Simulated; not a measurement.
# NdOs2Ge2, PBE +U: a self-consistent calculation at fixed positions

Program: an electronic-structure code (development build), plane waves with its own PAW datasets. The cell is a known structure type with other elements put in, at an estimated volume. It was generated, and needn't be a real material.

## Input

Lengths are in Å, energies in eV and positions fractional. Keys for the starting density, mixing and convergence are left out.

```yaml
crystal:
  lattice:
    - [0.0, 4.15059681, 0.0]
    - [4.15059681, 0.0, 0.0]
    - [2.07529841, 2.07529841, -5.17850159]
  atoms:
    - { symbol: Nd, position: [0.0, 0.0, 0.0] }
    - { symbol: Os, position: [0.75, 0.25, 0.5] }
    - { symbol: Os, position: [0.25, 0.75, 0.5] }
    - { symbol: Ge, position: [0.3755, 0.3755, 0.249] }
    - { symbol: Ge, position: [0.6245, 0.6245, 0.751] }
kpoints:
  mp_grid: { grid: [5, 5, 4], shift: [0.0, 0.0, 0.5] }
magnetization:
  spin_polarized: true
scf:
  occupations: { method: cold, width: 0.0534 }
hamiltonian:
  pseudopotentials: { kind: paw }
  xc: pbe
  hubbard:
    projectors: all-electron-ortho-atomic
    sites:
      - { species: Nd, l: f, u_eff: 4.87 }
      - { species: Os, l: d, u_eff: 2.73 }
basis:
  ecutwfc: 420
```

## Result

- Free energy: -38685.6403 eV per cell, -7737.1281 eV per atom (its zero depends on the PAW datasets)
- Energy extrapolated to zero smearing: -38685.6406 eV per cell
- Valence electrons: 74
- k-points at the start of the run: 50 (the crystal's symmetry wasn't imposed)
- Spin: collinear
- Total spin moment of the cell: about 3.1 μB

Electrons near each atom are the smooth valence density's integral over a sphere (radii in Å: Nd 1.40, Os 1.40, Ge 1.40). The spheres may overlap, only waves up to 11 Å⁻¹ are summed, and the values aren't ionic charges. The spin moments are the program's own, from other spheres that don't overlap.

| Atom | Electrons | Spin moment, μB |
|---|---|---|
| Nd 1 | 11.52 | 3.06 |
| Os 2 | 15.14 | -0.01 |
| Os 3 | 15.14 | -0.01 |
| Ge 4 | 13.63 | 0.00 |
| Ge 5 | 13.63 | 0.00 |

Long-wave Fourier components of the smooth valence density, as its integral over the cell times exp(-iG·r), in electrons:

| h k l | d, Å | Re | Im |
|---|---|---|---|
| 0 0 1 | 5.178 | -15.8 | 0.00 |
| 0 1 1 | 3.853 | -7.04 | 0.00 |
| 1 0 1 | 3.853 | -7.04 | 0.00 |
| 0 1 0 | 3.853 | -7.04 | 0.00 |
| 1 0 0 | 3.853 | -7.04 | 0.00 |
| 1 1 1 | 2.935 | 7.55 | 0.00 |
| 1 -1 0 | 2.935 | 7.54 | 0.00 |
| 0 1 2 | 2.654 | 18.0 | 0.00 |
| 1 0 2 | 2.654 | 18.0 | 0.00 |
| 0 1 -1 | 2.654 | 18.0 | 0.00 |
| 1 0 -1 | 2.654 | 18.0 | 0.00 |
| 0 0 2 | 2.589 | 2.71 | 0.00 |
| 1 1 2 | 2.553 | 20.3 | 0.00 |
| 1 -1 1 | 2.553 | 20.3 | 0.00 |

This state isn't known to be the ground state. An open f shell has many self-consistent states, and a run often ends in a higher one.
